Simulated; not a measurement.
# GaAu, PBE: a self-consistent calculation at fixed positions

Program: an electronic-structure code (development build), plane waves with its own PAW datasets. The cell is a known structure type with other elements put in, at an estimated volume. It was generated, and needn't be a real material.

## Input

Lengths are in Å, energies in eV and positions fractional. Keys for the starting density, mixing and convergence are left out.

```yaml
crystal:
  lattice:
    - [0.0, 2.609265, 2.609265]
    - [2.609265, 0.0, 2.609265]
    - [2.609265, 2.609265, 0.0]
  atoms:
    - { symbol: Ga, position: [0.0, 0.0, 0.0] }
    - { symbol: Au, position: [0.5, 0.5, 0.5] }
kpoints:
  mp_grid: { grid: [6, 6, 6], shift: [0.0, 0.0, 0.0] }
magnetization:
  spin_polarized: false
scf:
  occupations: { method: fermi_dirac }
  lower_state_search: "off"
hamiltonian:
  pseudopotentials: { kind: paw }
  xc: pbe
basis:
  ecutwfc: 420
```

## Result

- Free energy: -16932.5214 eV per cell, -8466.2607 eV per atom (its zero depends on the PAW datasets)
- Energy extrapolated to zero smearing: -16932.5073 eV per cell
- Valence electrons: 32
- k-points at the start of the run: 16
- Spin: not polarised

Electrons near each atom are the smooth valence density's integral over a sphere (radii in Å: Ga 1.40, Au 1.40). The spheres may overlap, only waves up to 11 Å⁻¹ are summed, and the values aren't ionic charges.

| Atom | Electrons |
|---|---|
| Ga 1 | 12.22 |
| Au 2 | 17.94 |

Long-wave Fourier components of the smooth valence density, as the integral over the cell of the density times exp(-iG·r), in electrons:

| h k l | d, Å | Re | Im |
|---|---|---|---|
| 0 0 1 | 3.013 | -2.67 | 0.00 |
| 0 1 0 | 3.013 | -2.67 | 0.00 |
| 1 0 0 | 3.013 | -2.67 | 0.00 |
| 1 1 1 | 3.013 | -2.67 | 0.00 |
| 0 1 1 | 2.609 | 18.5 | 0.00 |
| 1 0 1 | 2.609 | 18.5 | 0.00 |
| 1 1 0 | 2.609 | 18.5 | 0.00 |
| 1 2 1 | 1.845 | 12.6 | 0.00 |
| 2 1 1 | 1.845 | 12.6 | 0.00 |
| 0 1 -1 | 1.845 | 12.6 | 0.00 |
| 1 0 -1 | 1.845 | 12.6 | 0.00 |
| 1 1 2 | 1.845 | 12.6 | 0.00 |
| 1 -1 0 | 1.845 | 12.6 | 0.00 |
| 0 1 2 | 1.573 | 1.38 | 0.00 |

This state isn't known to be the ground state.
